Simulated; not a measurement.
# Sr6Si4N4, a composed functional: a self-consistent calculation at fixed positions

Program: an electronic-structure code (development build), plane waves with its own PAW datasets. The cell is a known structure type with other elements put in, at an estimated volume. It was generated, and needn't be a real material.

## Input

Lengths are in Å, energies in eV and positions fractional. Keys for the starting density, mixing and convergence are left out.

```yaml
crystal:
  lattice:
    - [8.907558, 0.0, 0.0]
    - [0.0, 3.8295, 0.0]
    - [-3.628982, 0.0, 8.795859]
  atoms:
    - { symbol: Sr, position: [0.3165, 0.25, 0.9442] }
    - { symbol: Sr, position: [0.6835, 0.75, 0.0558] }
    - { symbol: Sr, position: [0.5202, 0.25, 0.6701] }
    - { symbol: Sr, position: [0.4798, 0.75, 0.3299] }
    - { symbol: Sr, position: [0.1175, 0.25, 0.3522] }
    - { symbol: Sr, position: [0.8825, 0.75, 0.6478] }
    - { symbol: Si, position: [0.758, 0.25, 0.3485] }
    - { symbol: Si, position: [0.242, 0.75, 0.6515] }
    - { symbol: Si, position: [0.9155, 0.25, 0.9441] }
    - { symbol: Si, position: [0.0845, 0.75, 0.0559] }
    - { symbol: "N", position: [0.6804, 0.25, 0.5108] }
    - { symbol: "N", position: [0.3196, 0.75, 0.4892] }
    - { symbol: "N", position: [0.5733, 0.25, 0.1784] }
    - { symbol: "N", position: [0.4267, 0.75, 0.8216] }
kpoints:
  mp_grid: { grid: [3, 5, 2], shift: [0.5, 0.5, 0.5] }
magnetization:
  spin_polarized: false
scf:
  occupations: { method: fermi_dirac, width: 0.012 }
  lower_state_search: "off"
hamiltonian:
  pseudopotentials: { kind: paw }
  xc: { exchange: r2scan, correlation: pbesol }
basis:
  ecutwfc: 500
```

## Result

- Free energy: -25492.7140 eV per cell, -1820.9081 eV per atom (its zero depends on the PAW datasets)
- Energy extrapolated to zero smearing: -25492.7138 eV per cell
- Valence electrons: 96
- k-points at the start of the run: 9
- Spin: not polarised

Electrons near each atom are the smooth valence density's integral over a sphere (radii in Å: Sr 1.40, Si 1.40, N 1.02). The spheres may overlap, only waves up to 11 Å⁻¹ are summed, and the values aren't ionic charges.

| Atom | Electrons |
|---|---|
| Sr 1 | 8.12 |
| Sr 2 | 8.12 |
| Sr 3 | 8.15 |
| Sr 4 | 8.15 |
| Sr 5 | 8.08 |
| Sr 6 | 8.08 |
| Si 7 | 3.88 |
| Si 8 | 3.88 |
| Si 9 | 3.31 |
| Si 10 | 3.31 |
| N 11 | 4.86 |
| N 12 | 4.86 |
| N 13 | 4.92 |
| N 14 | 4.92 |

Long-wave Fourier components of the smooth valence density, as its integral over the cell times exp(-iG·r), in electrons:

| h k l | d, Å | Re | Im |
|---|---|---|---|
| 0 0 1 | 8.796 | -5.44 | 0.00 |
| 1 0 0 | 8.234 | -18.1 | 0.00 |
| 1 0 -1 | 7.638 | -2.14 | 0.00 |
| 1 0 1 | 5.116 | 0.96 | 0.00 |
| 1 0 -2 | 4.694 | -12.1 | 0.00 |
| 2 0 -1 | 4.434 | 15.1 | 0.00 |
| 0 0 2 | 4.398 | 4.74 | 0.00 |
| 2 0 0 | 4.117 | 2.86 | 0.00 |
| 2 0 -2 | 3.819 | -12.8 | 0.00 |
| 0 1 1 | 3.511 | -3.10 | 0.00 |
| 0 1 -1 | 3.511 | 3.10 | 0.00 |
| 1 1 0 | 3.472 | -0.40 | 0.00 |
| 1 -1 0 | 3.472 | 0.40 | 0.00 |
| 1 1 -1 | 3.423 | -0.91 | 0.00 |

This state isn't known to be the ground state.
